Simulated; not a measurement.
# Ba2Ti2O6, r2SCAN +U: a self-consistent calculation at fixed positions

Program: an electronic-structure code (development build), plane waves with its own PAW datasets. The cell matches entry 1559964 of the Crystallography Open Database, at 1.023 times its volume per atom.

## Input

Lengths are in Å, energies in eV and positions fractional. Keys for the starting density, mixing and convergence are left out.

```yaml
crystal:
  lattice:
    - [4.02073743, 0.0, 4.05353423]
    - [0.0, 4.02073743, 0.0]
    - [4.02073743, 0.0, -4.05353423]
  atoms:
    - { symbol: Ba, position: [0.0, 0.0, 0.0] }
    - { symbol: Ba, position: [0.5, 0.0, 0.5] }
    - { symbol: Ti, position: [0.011, 0.5, 0.489] }
    - { symbol: Ti, position: [0.511, 0.5, 0.989] }
    - { symbol: O, position: [0.2395, 0.5, 0.2605] }
    - { symbol: O, position: [0.7395, 0.5, 0.7605] }
    - { symbol: O, position: [0.494, 0.0, 0.006] }
    - { symbol: O, position: [0.994, 0.0, 0.506] }
    - { symbol: O, position: [0.244, 0.5, 0.756] }
    - { symbol: O, position: [0.744, 0.5, 0.256] }
kpoints:
  mp_grid: { grid: [3, 5, 3], shift: [0.5, 0.5, 0.5] }
magnetization:
  spin_polarized: true
scf:
  occupations: { method: fermi_dirac }
hamiltonian:
  pseudopotentials: { kind: paw }
  xc: r2scan
  hubbard:
    projectors: all-electron-ortho-atomic
    sites: [{ species: Ti, l: d, u_eff: 2.59 }]
basis:
  ecutwfc: 500
```

## Result

- Free energy: -20363.1737 eV per cell, -2036.3174 eV per atom (its zero depends on the PAW datasets)
- Energy extrapolated to zero smearing: -20363.1737 eV per cell
- Valence electrons: 80
- k-points at the start of the run: 12
- Spin: collinear, with every site's spin moment under 0.01 μB

Electrons near each atom are the smooth valence density's integral over a sphere (radii in Å: Ba 1.40, Ti 1.40, O 0.95). The spheres may overlap, only waves up to 11 Å⁻¹ are summed, and the values aren't ionic charges.

| Atom | Electrons |
|---|---|
| Ba 1 | 7.43 |
| Ba 2 | 7.43 |
| Ti 3 | 11.59 |
| Ti 4 | 11.59 |
| O 5 | 5.76 |
| O 6 | 5.76 |
| O 7 | 5.74 |
| O 8 | 5.74 |
| O 9 | 5.74 |
| O 10 | 5.74 |

Long-wave Fourier components of the smooth valence density, as its integral over the cell times exp(-iG·r), in electrons:

| h k l | d, Å | Re | Im |
|---|---|---|---|
| 1 0 -1 | 4.053 | -16.9 | 2.22 |
| 0 1 0 | 4.021 | -17.0 | 0.00 |
| 1 0 1 | 4.021 | -17.0 | 0.00 |
| 0 0 2 | 2.855 | 10.9 | 3.11 |
| 1 1 -1 | 2.855 | 10.9 | -3.11 |
| 1 -1 -1 | 2.855 | 10.9 | -3.11 |
| 2 0 0 | 2.855 | 10.9 | -3.11 |
| 1 1 1 | 2.843 | 10.9 | 0.00 |
| 1 -1 1 | 2.843 | 10.9 | 0.00 |
| 0 1 2 | 2.328 | 14.5 | -3.70 |
| 0 1 -2 | 2.328 | 14.5 | 3.70 |
| 2 1 0 | 2.328 | 14.5 | 3.70 |
| 2 -1 0 | 2.328 | 14.5 | 3.70 |
| 2 0 -2 | 2.027 | 29.6 | 0.94 |

This state isn't known to be the ground state.
